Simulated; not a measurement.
# CsBrCl3, a composed functional: a self-consistent calculation at fixed positions

Program: an electronic-structure code (development build), plane waves with its own PAW datasets. The cell is a known structure type with other elements put in, then strained and with its atoms displaced. It was generated, and needn't be a real material.

## Input

Lengths are in Å, energies in eV and positions fractional. Keys for the starting density, mixing and convergence are left out.

```yaml
crystal:
  lattice:
    - [5.673532, -0.012283, 0.010311]
    - [-0.012283, 5.707923, -0.022914]
    - [0.010368, -0.023041, 5.752337]
  atoms:
    - { symbol: Cs, position: [0.015225, 0.01848, 0.974176] }
    - { symbol: Br, position: [0.519502, 0.478305, 0.525481] }
    - { symbol: Cl, position: [0.554171, 0.489219, 0.011256] }
    - { symbol: Cl, position: [0.001229, 0.516053, 0.461736] }
    - { symbol: Cl, position: [0.530892, 0.00878, 0.511788] }
kpoints:
  mp_grid: { grid: [3, 3, 3], shift: [0.0, 0.5, 0.0] }
magnetization:
  spin_polarized: false
scf:
  occupations: { method: fermi_dirac, width: 0.0103 }
  lower_state_search: "off"
hamiltonian:
  pseudopotentials: { kind: paw }
  xc: { exchange: { slater: 0.28, pbe: 0.72 }, correlation: pbe }
basis:
  ecutwfc: 420
```

## Result

- Free energy: -11550.0724 eV per cell, -2310.0145 eV per atom (its zero depends on the PAW datasets)
- Energy extrapolated to zero smearing: -11550.0713 eV per cell
- Valence electrons: 37
- k-points at the start of the run: 14
- Spin: not polarised

Electrons near each atom are the smooth valence density's integral over a sphere (radii in Å: Cs 1.40, Br 1.40, Cl 1.28). The spheres may overlap, only waves up to 11 Å⁻¹ are summed, and the values aren't ionic charges.

| Atom | Electrons |
|---|---|
| Cs 1 | 6.66 |
| Br 2 | 5.68 |
| Cl 3 | 6.04 |
| Cl 4 | 6.04 |
| Cl 5 | 5.99 |

Long-wave Fourier components of the smooth valence density, as its integral over the cell times exp(-iG·r), in electrons:

| h k l | d, Å | Re | Im |
|---|---|---|---|
| 0 0 1 | 5.752 | -4.60 | 0.48 |
| 0 1 0 | 5.708 | -4.90 | -1.58 |
| 1 0 0 | 5.673 | -4.30 | 3.07 |
| 0 1 -1 | 4.068 | 3.41 | -2.49 |
| 1 0 1 | 4.047 | 4.01 | -1.23 |
| 0 1 1 | 4.035 | 3.94 | 1.42 |
| 1 -1 0 | 4.032 | 3.51 | -2.63 |
| 1 0 -1 | 4.032 | 3.95 | 0.88 |
| 1 1 0 | 4.015 | 3.85 | -0.50 |
| 1 -1 1 | 3.315 | 11.7 | 0.57 |
| 1 1 -1 | 3.297 | 11.6 | -4.67 |
| 1 -1 -1 | 3.289 | 11.8 | -2.32 |
| 1 1 1 | 3.288 | 11.7 | -1.77 |
| 0 0 2 | 2.876 | 14.2 | 0.64 |

This state isn't known to be the ground state.
